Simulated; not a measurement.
# V4Mg2Pb2, r2SCAN: a self-consistent calculation at fixed positions

Program: an electronic-structure code (development build), plane waves with its own PAW datasets. The cell is a known structure type with other elements put in, at an estimated volume. It was generated, and needn't be a real material.

## Input

Lengths are in Å, energies in eV and positions fractional. Keys for the starting density, mixing and convergence are left out.

```yaml
crystal:
  lattice:
    - [4.765104, 0.0, 0.0]
    - [-2.382552, 4.126701, 0.0]
    - [0.0, 0.0, 9.484515]
  atoms:
    - { symbol: V, position: [0.3333, 0.6667, 0.5808] }
    - { symbol: V, position: [0.6666, 0.3333, 0.0808] }
    - { symbol: V, position: [0.3333, 0.6667, 0.9192] }
    - { symbol: V, position: [0.6667, 0.3334, 0.4192] }
    - { symbol: Mg, position: [0.0, 0.0, 0.25] }
    - { symbol: Mg, position: [0.0, 0.0, 0.75] }
    - { symbol: Pb, position: [0.3333, 0.6667, 0.25] }
    - { symbol: Pb, position: [0.6666, 0.3333, 0.75] }
kpoints:
  mp_grid: { grid: [4, 4, 2], shift: [0.0, 0.0, 0.5] }
magnetization:
  spin_polarized: false
scf:
  occupations: { method: fermi_dirac }
  lower_state_search: "off"
hamiltonian:
  pseudopotentials: { kind: paw }
  xc: r2scan
basis:
  ecutwfc: 500
```

## Result

- Free energy: -39355.0204 eV per cell, -4919.3776 eV per atom (its zero depends on the PAW datasets)
- Energy extrapolated to zero smearing: -39354.8931 eV per cell
- Valence electrons: 100
- k-points at the start of the run: 16
- Spin: not polarised

Electrons near each atom are the smooth valence density's integral over a sphere (radii in Å: V 1.40, Mg 1.40, Pb 1.40). The spheres may overlap, only waves up to 11 Å⁻¹ are summed, and the values aren't ionic charges.

| Atom | Electrons |
|---|---|
| V 1 | 11.64 |
| V 2 | 11.64 |
| V 3 | 11.64 |
| V 4 | 11.64 |
| Mg 5 | 8.97 |
| Mg 6 | 8.97 |
| Pb 7 | 12.21 |
| Pb 8 | 12.21 |

Long-wave Fourier components of the smooth valence density, as its integral over the cell times exp(-iG·r), in electrons:

| h k l | d, Å | Re | Im |
|---|---|---|---|
| 0 0 2 | 4.742 | -15.6 | 0.00 |
| 1 0 0 | 4.127 | -13.8 | -0.01 |
| 1 -1 0 | 4.127 | -13.8 | -0.01 |
| 0 1 0 | 4.127 | -13.8 | 0.00 |
| 1 0 1 | 3.784 | 0.16 | -0.01 |
| 1 0 -1 | 3.784 | -0.17 | 0.00 |
| 1 -1 1 | 3.784 | -0.16 | 0.00 |
| 1 -1 -1 | 3.784 | 0.16 | 0.00 |
| 0 1 1 | 3.784 | -0.15 | 0.00 |
| 0 1 -1 | 3.784 | 0.16 | -0.01 |
| 1 0 2 | 3.113 | -15.4 | 0.01 |
| 1 0 -2 | 3.113 | -15.4 | 0.00 |
| 1 -1 2 | 3.113 | -15.4 | 0.00 |
| 1 -1 -2 | 3.113 | -15.4 | 0.00 |

This state isn't known to be the ground state.
